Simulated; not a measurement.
# NbPd3, a composed functional: a self-consistent calculation at fixed positions

Program: an electronic-structure code (development build), plane waves with its own PAW datasets. The cell matches entry 1538101 of the Crystallography Open Database, at 0.968 times its volume per atom.

## Input

Lengths are in Å, energies in eV and positions fractional. Keys for the starting density, mixing and convergence are left out.

```yaml
crystal:
  lattice:
    - [-1.92677701, 1.92677701, 3.91439961]
    - [1.92677701, -1.92677701, 3.91439961]
    - [1.92677701, 1.92677701, -3.91439961]
  atoms:
    - { symbol: Nb, position: [0.0, 0.0, 0.0] }
    - { symbol: Pd, position: [0.75, 0.25, 0.5] }
    - { symbol: Pd, position: [0.25, 0.75, 0.5] }
    - { symbol: Pd, position: [0.5, 0.5, 0.0] }
kpoints:
  mp_grid: { grid: [5, 5, 7], shift: [0.0, 0.0, 0.5] }
magnetization:
  spin_polarized: false
scf:
  occupations: { method: fermi_dirac }
  lower_state_search: "off"
hamiltonian:
  pseudopotentials: { kind: paw }
  xc:
    exchange: { pbe: { weight: 1.0, kappa: 0.708, mu: 0.1667 } }
    correlation: lyp
basis:
  ecutwfc: 420
```

## Result

- Free energy: -25300.1660 eV per cell, -6325.0415 eV per atom (its zero depends on the PAW datasets)
- Energy extrapolated to zero smearing: -25300.1297 eV per cell
- Valence electrons: 67
- k-points at the start of the run: 54
- Spin: not polarised

Electrons near each atom are the smooth valence density's integral over a sphere (radii in Å: Nb 1.40, Pd 1.40). The spheres may overlap, only waves up to 11 Å⁻¹ are summed, and the values aren't ionic charges.

| Atom | Electrons |
|---|---|
| Nb 1 | 11.41 |
| Pd 2 | 17.61 |
| Pd 3 | 17.61 |
| Pd 4 | 17.63 |

Long-wave Fourier components of the smooth valence density, as its integral over the cell times exp(-iG·r), in electrons:

| h k l | d, Å | Re | Im |
|---|---|---|---|
| 1 1 -1 | 3.914 | -5.21 | 0.00 |
| 0 1 0 | 3.457 | -5.11 | 0.00 |
| 0 1 -1 | 3.457 | -5.11 | 0.00 |
| 1 0 0 | 3.457 | -5.11 | 0.00 |
| 1 0 -1 | 3.457 | -5.11 | 0.00 |
| 0 0 1 | 2.725 | -4.70 | 0.00 |
| 1 -1 0 | 2.725 | -4.71 | 0.00 |
| 2 0 -1 | 2.236 | 30.3 | 0.00 |
| 0 2 -1 | 2.236 | 30.3 | 0.00 |
| 1 1 0 | 2.236 | 30.3 | 0.00 |
| 1 1 -2 | 2.236 | 30.3 | 0.00 |
| 1 2 -2 | 2.161 | -4.00 | 0.00 |
| 1 2 -1 | 2.161 | -4.00 | 0.00 |
| 2 1 -2 | 2.161 | -4.00 | 0.00 |

This state isn't known to be the ground state.
